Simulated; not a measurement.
# WCs2In6, r2SCAN: a self-consistent calculation at fixed positions

Program: an electronic-structure code (development build), plane waves with its own PAW datasets. The cell is a known structure type with other elements put in, at an estimated volume. It was generated, and needn't be a real material.

## Input

Lengths are in Å, energies in eV and positions fractional. Keys for the starting density, mixing and convergence are left out.

```yaml
crystal:
  lattice:
    - [0.0, 5.0475096, 5.0475096]
    - [5.0475096, 0.0, 5.0475096]
    - [5.0475096, 5.0475096, 0.0]
  atoms:
    - { symbol: W, position: [0.0, 0.0, 0.0] }
    - { symbol: Cs, position: [0.25, 0.25, 0.25] }
    - { symbol: Cs, position: [0.75, 0.75, 0.75] }
    - { symbol: In, position: [0.2312, 0.7688, 0.7688] }
    - { symbol: In, position: [0.7688, 0.2312, 0.7688] }
    - { symbol: In, position: [0.7688, 0.2312, 0.2312] }
    - { symbol: In, position: [0.2312, 0.7688, 0.2312] }
    - { symbol: In, position: [0.7688, 0.7688, 0.2312] }
    - { symbol: In, position: [0.2312, 0.2312, 0.7688] }
kpoints:
  mp_grid: { grid: [3, 3, 3], shift: [0.0, 0.0, 0.0] }
magnetization:
  spin_polarized: false
scf:
  occupations: { method: fermi_dirac }
  lower_state_search: "off"
hamiltonian:
  pseudopotentials: { kind: paw }
  xc: r2scan
basis:
  ecutwfc: 500
```

## Result

- Free energy: -55431.5655 eV per cell, -6159.0628 eV per atom (its zero depends on the PAW datasets)
- Energy extrapolated to zero smearing: -55431.4947 eV per cell
- Valence electrons: 110
- k-points at the start of the run: 4
- Spin: not polarised

Electrons near each atom are the smooth valence density's integral over a sphere (radii in Å: W 1.40, Cs 1.40, In 1.40). The spheres may overlap, only waves up to 11 Å⁻¹ are summed, and the values aren't ionic charges.

| Atom | Electrons |
|---|---|
| W 1 | 13.67 |
| Cs 2 | 6.77 |
| Cs 3 | 6.77 |
| In 4 | 11.69 |
| In 5 | 11.69 |
| In 6 | 11.69 |
| In 7 | 11.69 |
| In 8 | 11.69 |
| In 9 | 11.69 |

Long-wave Fourier components of the smooth valence density, as its integral over the cell times exp(-iG·r), in electrons:

| h k l | d, Å | Re | Im |
|---|---|---|---|
| 0 0 1 | 5.828 | 19.4 | 0.00 |
| 0 1 0 | 5.828 | 19.4 | 0.00 |
| 1 0 0 | 5.828 | 19.4 | 0.00 |
| 1 1 1 | 5.828 | 19.4 | 0.00 |
| 0 1 1 | 5.048 | 21.1 | 0.00 |
| 1 0 1 | 5.048 | 21.1 | 0.00 |
| 1 1 0 | 5.048 | 21.1 | 0.00 |
| 0 1 -1 | 3.569 | 0.78 | 0.00 |
| 1 0 -1 | 3.569 | 0.78 | 0.00 |
| 1 1 2 | 3.569 | 0.78 | 0.00 |
| 1 2 1 | 3.569 | 0.78 | 0.00 |
| 1 -1 0 | 3.569 | 0.78 | 0.00 |
| 2 1 1 | 3.569 | 0.78 | 0.00 |
| 0 1 2 | 3.044 | 5.82 | 0.00 |

This state isn't known to be the ground state.
